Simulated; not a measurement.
# Cs2KF6V, r2SCAN: a self-consistent calculation at fixed positions

Program: an electronic-structure code (development build), plane waves with its own PAW datasets. The cell is a known structure type with other elements put in, at an estimated volume. It was generated, and needn't be a real material.

## Input

Lengths are in Å, energies in eV and positions fractional. Keys for the starting density, mixing and convergence are left out.

```yaml
crystal:
  lattice:
    - [0.0, 4.50458, 4.50458]
    - [4.50458, 0.0, 4.50458]
    - [4.50458, 4.50458, 0.0]
  atoms:
    - { symbol: Cs, position: [0.25, 0.25, 0.25] }
    - { symbol: Cs, position: [0.75, 0.75, 0.75] }
    - { symbol: K, position: [0.5, 0.5, 0.5] }
    - { symbol: F, position: [0.78, 0.22, 0.22] }
    - { symbol: F, position: [0.22, 0.78, 0.22] }
    - { symbol: F, position: [0.22, 0.78, 0.78] }
    - { symbol: F, position: [0.78, 0.22, 0.78] }
    - { symbol: F, position: [0.22, 0.22, 0.78] }
    - { symbol: F, position: [0.78, 0.78, 0.22] }
    - { symbol: V, position: [0.0, 0.0, 0.0] }
kpoints:
  mp_grid: { grid: [4, 4, 4], shift: [0.0, 0.0, 0.0] }
magnetization:
  spin_polarized: false
scf:
  occupations: { method: fermi_dirac }
  lower_state_search: "off"
hamiltonian:
  pseudopotentials: { kind: paw }
  xc: r2scan
basis:
  ecutwfc: 500
```

## Result

- Free energy: -20703.2310 eV per cell, -2070.3231 eV per atom (its zero depends on the PAW datasets)
- Energy extrapolated to zero smearing: -20703.0416 eV per cell
- Valence electrons: 82
- k-points at the start of the run: 8
- Spin: not polarised

Electrons near each atom are the smooth valence density's integral over a sphere (radii in Å: Cs 1.40, K 1.40, F 0.96, V 1.40). The spheres may overlap, only waves up to 11 Å⁻¹ are summed, and the values aren't ionic charges.

| Atom | Electrons |
|---|---|
| Cs 1 | 6.69 |
| Cs 2 | 6.69 |
| K 3 | 7.91 |
| F 4 | 6.74 |
| F 5 | 6.74 |
| F 6 | 6.74 |
| F 7 | 6.74 |
| F 8 | 6.74 |
| F 9 | 6.74 |
| V 10 | 12.61 |

Long-wave Fourier components of the smooth valence density, as its integral over the cell times exp(-iG·r), in electrons:

| h k l | d, Å | Re | Im |
|---|---|---|---|
| 0 0 1 | 5.201 | 11.0 | 0.00 |
| 0 1 0 | 5.201 | 11.0 | 0.00 |
| 1 0 0 | 5.201 | 11.0 | 0.00 |
| 1 1 1 | 5.201 | 11.0 | 0.00 |
| 0 1 1 | 4.505 | 19.9 | 0.00 |
| 1 0 1 | 4.505 | 19.9 | 0.00 |
| 1 1 0 | 4.505 | 19.9 | 0.00 |
| 0 1 -1 | 3.185 | 10.7 | 0.00 |
| 1 0 -1 | 3.185 | 10.7 | 0.00 |
| 1 1 2 | 3.185 | 10.7 | 0.00 |
| 1 2 1 | 3.185 | 10.7 | 0.00 |
| 1 -1 0 | 3.185 | 10.7 | 0.00 |
| 2 1 1 | 3.185 | 10.7 | 0.00 |
| 0 1 2 | 2.716 | 1.33 | 0.00 |

This state isn't known to be the ground state.
